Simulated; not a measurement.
# La2B4C4, r2SCAN: a self-consistent calculation at fixed positions

Program: an electronic-structure code (development build), plane waves with its own PAW datasets. The cell matches entry 1526157 of the Crystallography Open Database, at 0.986 times its volume per atom.

## Input

Lengths are in Å, energies in eV and positions fractional. Keys for the starting density, mixing and convergence are left out.

```yaml
crystal:
  lattice:
    - [5.376849, 0.0, 0.0]
    - [0.0, 5.376849, 0.0]
    - [0.0, 0.0, 3.940269]
  atoms:
    - { symbol: La, position: [0.0, 0.0, 0.0] }
    - { symbol: La, position: [0.5, 0.5, 0.0] }
    - { symbol: B, position: [0.3613, 0.8613, 0.5] }
    - { symbol: B, position: [0.1387, 0.3613, 0.5] }
    - { symbol: B, position: [0.6387, 0.1387, 0.5] }
    - { symbol: B, position: [0.8613, 0.6387, 0.5] }
    - { symbol: C, position: [0.1601, 0.6601, 0.5] }
    - { symbol: C, position: [0.3399, 0.1601, 0.5] }
    - { symbol: C, position: [0.8399, 0.3399, 0.5] }
    - { symbol: C, position: [0.6601, 0.8399, 0.5] }
kpoints:
  mp_grid: { grid: [4, 4, 5], shift: [0.5, 0.5, 0.0] }
magnetization:
  spin_polarized: false
scf:
  occupations: { method: fermi_dirac, width: 0.1358 }
  lower_state_search: "off"
hamiltonian:
  pseudopotentials: { kind: paw }
  xc: r2scan
basis:
  ecutwfc: 500
```

## Result

- Free energy: -14167.4997 eV per cell, -1416.7500 eV per atom (its zero depends on the PAW datasets)
- Energy extrapolated to zero smearing: -14167.4417 eV per cell
- Valence electrons: 50
- k-points at the start of the run: 9
- Spin: not polarised

Electrons near each atom are the smooth valence density's integral over a sphere (radii in Å: La 1.40, B 1.15, C 1.06). The spheres may overlap, only waves up to 11 Å⁻¹ are summed, and the values aren't ionic charges.

| Atom | Electrons |
|---|---|
| La 1 | 8.30 |
| La 2 | 8.30 |
| B 3 | 3.79 |
| B 4 | 3.79 |
| B 5 | 3.79 |
| B 6 | 3.79 |
| C 7 | 4.32 |
| C 8 | 4.32 |
| C 9 | 4.32 |
| C 10 | 4.32 |

Long-wave Fourier components of the smooth valence density, as its integral over the cell times exp(-iG·r), in electrons:

| h k l | d, Å | Re | Im |
|---|---|---|---|
| 0 0 1 | 3.940 | -7.98 | 0.00 |
| 1 1 0 | 3.802 | 4.87 | 0.00 |
| 1 -1 0 | 3.802 | 4.87 | 0.00 |
| 1 1 1 | 2.736 | 11.2 | 0.00 |
| 1 1 -1 | 2.736 | 11.2 | 0.00 |
| 1 -1 1 | 2.736 | 11.2 | 0.00 |
| 1 -1 -1 | 2.736 | 11.2 | 0.00 |
| 0 2 0 | 2.688 | 1.77 | 0.00 |
| 2 0 0 | 2.688 | 1.77 | 0.00 |
| 1 2 0 | 2.405 | -2.91 | 0.00 |
| 1 -2 0 | 2.405 | 2.91 | 0.00 |
| 2 1 0 | 2.405 | 2.91 | 0.00 |
| 2 -1 0 | 2.405 | -2.91 | 0.00 |
| 0 2 1 | 2.221 | 7.43 | 0.00 |

This state isn't known to be the ground state.
